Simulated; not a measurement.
# Cr2I3, RPBE: a self-consistent calculation at fixed positions

Program: an electronic-structure code (development build), plane waves with its own PAW datasets. The system is an isolated atom, molecule or cluster in a periodic box.

## Input

Lengths are in Å, energies in eV and positions fractional. Keys for the starting density, mixing and convergence are left out.

```yaml
crystal:
  lattice:
    - [16.19094, 0.0, 0.0]
    - [0.0, 16.19094, 0.0]
    - [0.0, 0.0, 16.19094]
  atoms:
    - { symbol: Cr, position: [0.5, 0.5, 0.5] }
    - { symbol: I, position: [0.5, 0.563405185, 0.397359446] }
    - { symbol: I, position: [0.5, 0.43896068, 0.601792285] }
    - { symbol: I, position: [0.377481986, 0.675547191, 0.601792285] }
    - { symbol: Cr, position: [0.377481986, 0.73658651, 0.5] }
kpoints:
  mp_grid: { grid: [1, 1, 1], shift: [0.0, 0.0, 0.0] }
magnetization:
  spin_polarized: false
scf:
  occupations: { method: fermi_dirac }
  lower_state_search: "off"
hamiltonian:
  pseudopotentials: { kind: paw }
  xc: rpbe
basis:
  ecutwfc: 420
```

## Result

- Free energy: -29313.1092 eV per cell, -5862.6218 eV per atom (its zero depends on the PAW datasets)
- Energy extrapolated to zero smearing: -29312.7621 eV per cell
- Valence electrons: 79
- k-points at the start of the run: 1
- Spin: not polarised

Electrons near each atom are the smooth valence density's integral over a sphere (radii in Å: Cr 1.40, I 1.40). The spheres may overlap, only waves up to 11 Å⁻¹ are summed, and the values aren't ionic charges.

| Atom | Electrons |
|---|---|
| Cr 1 | 15.01 |
| I 2 | 15.65 |
| I 3 | 15.75 |
| I 4 | 15.71 |
| Cr 5 | 13.91 |

Long-wave Fourier components of the smooth valence density, as its integral over the cell times exp(-iG·r), in electrons:

| h k l | d, Å | Re | Im |
|---|---|---|---|
| 0 0 1 | 16.191 | -67.6 | 9.93 |
| 0 1 0 | 16.191 | -53.3 | 28.7 |
| 1 0 0 | 16.191 | -68.8 | -21.1 |
| 0 1 1 | 11.449 | 43.5 | -29.5 |
| 0 1 -1 | 11.449 | 46.1 | -20.9 |
| 1 0 1 | 11.449 | 65.5 | 11.5 |
| 1 0 -1 | 11.449 | 51.9 | 25.4 |
| 1 1 0 | 11.449 | 69.2 | -14.3 |
| 1 -1 0 | 11.449 | 30.4 | 26.2 |
| 1 1 1 | 9.348 | -63.1 | 22.0 |
| 1 1 -1 | 9.348 | -55.0 | 3.99 |
| 1 -1 1 | 9.348 | -26.7 | -25.6 |
| 1 -1 -1 | 9.348 | -23.0 | -19.7 |
| 0 0 2 | 8.095 | 39.7 | -15.1 |

This state isn't known to be the ground state.
